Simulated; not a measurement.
# Se4Cm2, PBE +U: a self-consistent calculation at fixed positions

Program: an electronic-structure code (development build), plane waves with its own PAW datasets. The cell is a crystal's, with a point defect. It was generated, and needn't be a real material.

## Input

Lengths are in Å, energies in eV and positions fractional. Keys for the starting density, mixing and convergence are left out.

```yaml
crystal:
  lattice:
    - [4.070877, -0.058266, 0.077191]
    - [-0.058266, 4.105193, -0.066047]
    - [0.157717, -0.134948, 8.039684]
  atoms:
    - { symbol: Se, position: [0.035146, 0.991782, 0.006975] }
    - { symbol: Se, position: [0.474525, 0.510271, 0.007908] }
    - { symbol: Cm, position: [0.506754, 0.996476, 0.642781], spin: 7.0 }
    - { symbol: Se, position: [0.025762, 0.497883, 0.368356] }
    - { symbol: Se, position: [0.492659, 0.000476, 0.270675] }
    - { symbol: Cm, position: [0.019868, 0.495705, 0.74702], spin: 7.0 }
kpoints:
  mp_grid: { grid: [5, 5, 3], shift: [0.0, 0.5, 0.5] }
magnetization:
  spin_polarized: true
scf:
  occupations: { method: fermi_dirac }
hamiltonian:
  pseudopotentials: { kind: paw }
  xc: pbe
  hubbard:
    projectors: all-electron-ortho-atomic
    sites: [{ species: Cm, l: f, u_eff: 6.73 }]
total_charge: -1
basis:
  ecutwfc: 420
```

## Result

- Free energy: -54249.4254 eV per cell, -9041.5709 eV per atom (its zero depends on the PAW datasets)
- Energy extrapolated to zero smearing: -54249.3569 eV per cell
- Valence electrons: 101
- k-points at the start of the run: 38
- Spin: collinear
- Total spin moment of the cell: about 14.8 μB

Electrons near each atom are the smooth valence density's integral over a sphere (radii in Å: Se 1.40, Cm 1.40). The spheres may overlap, only waves up to 11 Å⁻¹ are summed, and the values aren't ionic charges. The spin moments are the program's own, from other spheres that don't overlap.

| Atom | Electrons | Spin moment, μB |
|---|---|---|
| Se 1 | 15.06 | -0.05 |
| Se 2 | 15.07 | -0.04 |
| Cm 3 | 15.61 | 7.08 |
| Se 4 | 14.89 | -0.04 |
| Se 5 | 14.93 | -0.08 |
| Cm 6 | 15.74 | 6.97 |

Long-wave Fourier components of the smooth valence density, as its integral over the cell times exp(-iG·r), in electrons:

| h k l | d, Å | Re | Im |
|---|---|---|---|
| 0 0 1 | 8.032 | 7.48 | 1.44 |
| 0 1 0 | 4.102 | -0.09 | 1.21 |
| 1 0 0 | 4.067 | -0.29 | -8.44 |
| 0 0 2 | 4.016 | -3.04 | 1.22 |
| 0 1 -1 | 3.702 | -0.26 | 6.99 |
| 1 0 1 | 3.685 | -0.92 | 2.32 |
| 0 1 1 | 3.607 | -0.18 | -4.20 |
| 1 0 -1 | 3.575 | 1.28 | -9.08 |
| 1 -1 0 | 2.929 | -18.8 | 2.81 |
| 0 1 -2 | 2.917 | -2.65 | 17.9 |
| 1 0 2 | 2.913 | 4.01 | 14.2 |
| 1 1 0 | 2.849 | -17.9 | 1.41 |
| 0 1 2 | 2.825 | -1.84 | -14.5 |
| 1 0 -2 | 2.805 | 0.49 | -18.2 |

This state isn't known to be the ground state. An open f shell has many self-consistent states, and a run often ends in a higher one.
